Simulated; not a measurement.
# In10N10, r2SCAN: a self-consistent calculation at fixed positions

Program: an electronic-structure code (development build), plane waves with its own PAW datasets. The cell is a slab in vacuum. It was generated, and needn't be a real material.

## Input

Lengths are in Å, energies in eV and positions fractional. Keys for the starting density, mixing and convergence are left out.

```yaml
crystal:
  lattice:
    - [3.584036, 0.0, 0.0]
    - [-1.86585, -6.427525, 0.0]
    - [0.0, 0.0, 30.21969048]
  atoms:
    - { symbol: In, position: [0.831229, 0.948521, 0.30356192] }
    - { symbol: In, position: [0.177301, 0.708406, 0.38601854] }
    - { symbol: In, position: [0.537202, 0.445566, 0.46889205] }
    - { symbol: In, position: [0.038464, 0.285211, 0.55306146] }
    - { symbol: In, position: [0.392871, 0.052713, 0.64663962] }
    - { symbol: In, position: [0.49546, 0.430888, 0.30030952] }
    - { symbol: In, position: [0.968256, 0.180244, 0.3907633] }
    - { symbol: In, position: [0.311365, 0.912673, 0.48159154] }
    - { symbol: In, position: [0.720465, 0.684292, 0.57330424] }
    - { symbol: In, position: [0.008827, 0.496157, 0.67255749] }
    - { symbol: "N", position: [0.914304, 0.281209, 0.33090575] }
    - { symbol: "N", position: [0.296849, 0.020204, 0.41375189] }
    - { symbol: "N", position: [0.663771, 0.731777, 0.50726091] }
    - { symbol: "N", position: [0.091613, 0.558948, 0.58800198] }
    - { symbol: "N", position: [0.472071, 0.316667, 0.67533069] }
    - { symbol: "N", position: [0.618423, 0.690522, 0.34118801] }
    - { symbol: "N", position: [0.011062, 0.424154, 0.43623869] }
    - { symbol: "N", position: [0.407313, 0.213352, 0.5173953] }
    - { symbol: "N", position: [0.842836, 0.975499, 0.59268514] }
    - { symbol: "N", position: [0.115045, 0.765054, 0.69969048] }
kpoints:
  mp_grid: { grid: [5, 3, 1], shift: [0.0, 0.5, 0.0] }
magnetization:
  spin_polarized: false
scf:
  occupations: { method: fermi_dirac }
hamiltonian:
  pseudopotentials: { kind: paw }
  xc: r2scan
basis:
  ecutwfc: 500
efield:
  axis: 3
  dipole_correction: true
  amplitude: 0.257
```

## Result

- Free energy: -59952.7252 eV per cell, -2997.6363 eV per atom (its zero depends on the PAW datasets)
- Energy extrapolated to zero smearing: -59952.5398 eV per cell
- Valence electrons: 180
- k-points at the start of the run: 8
- Spin: not polarised

Electrons near each atom are the smooth valence density's integral over a sphere (radii in Å: In 1.40, N 1.02). The spheres may overlap, only waves up to 11 Å⁻¹ are summed, and the values aren't ionic charges.

| Atom | Electrons |
|---|---|
| In 1 | 11.54 |
| In 2 | 11.55 |
| In 3 | 11.95 |
| In 4 | 11.92 |
| In 5 | 11.56 |
| In 6 | 11.52 |
| In 7 | 12.07 |
| In 8 | 11.55 |
| In 9 | 12.37 |
| In 10 | 11.89 |
| N 11 | 4.88 |
| N 12 | 4.92 |
| N 13 | 4.86 |
| N 14 | 5.01 |
| N 15 | 4.89 |
| N 16 | 4.93 |
| N 17 | 4.94 |
| N 18 | 4.99 |
| N 19 | 4.72 |
| N 20 | 4.50 |

Long-wave Fourier components of the smooth valence density, as its integral over the cell times exp(-iG·r), in electrons:

| h k l | d, Å | Re | Im |
|---|---|---|---|
| 0 0 1 | 30.220 | -127 | -11.2 |
| 0 0 2 | 15.110 | 23.3 | 6.73 |
| 0 0 3 | 10.073 | 34.2 | 5.50 |
| 0 0 4 | 7.555 | -16.8 | -7.42 |
| 0 1 0 | 6.428 | -8.93 | -3.05 |
| 0 1 1 | 6.287 | 3.98 | -2.18 |
| 0 1 -1 | 6.287 | 6.90 | 6.22 |
| 0 0 5 | 6.044 | -19.6 | -0.99 |
| 0 1 2 | 5.915 | 0.81 | 4.40 |
| 0 1 -2 | 5.915 | -0.23 | -3.83 |
| 0 1 3 | 5.418 | -0.48 | -2.41 |
| 0 1 -3 | 5.418 | -0.32 | -0.90 |
| 0 0 6 | 5.037 | 19.2 | 3.29 |
| 0 1 4 | 4.896 | -1.78 | -0.75 |

This state isn't known to be the ground state.
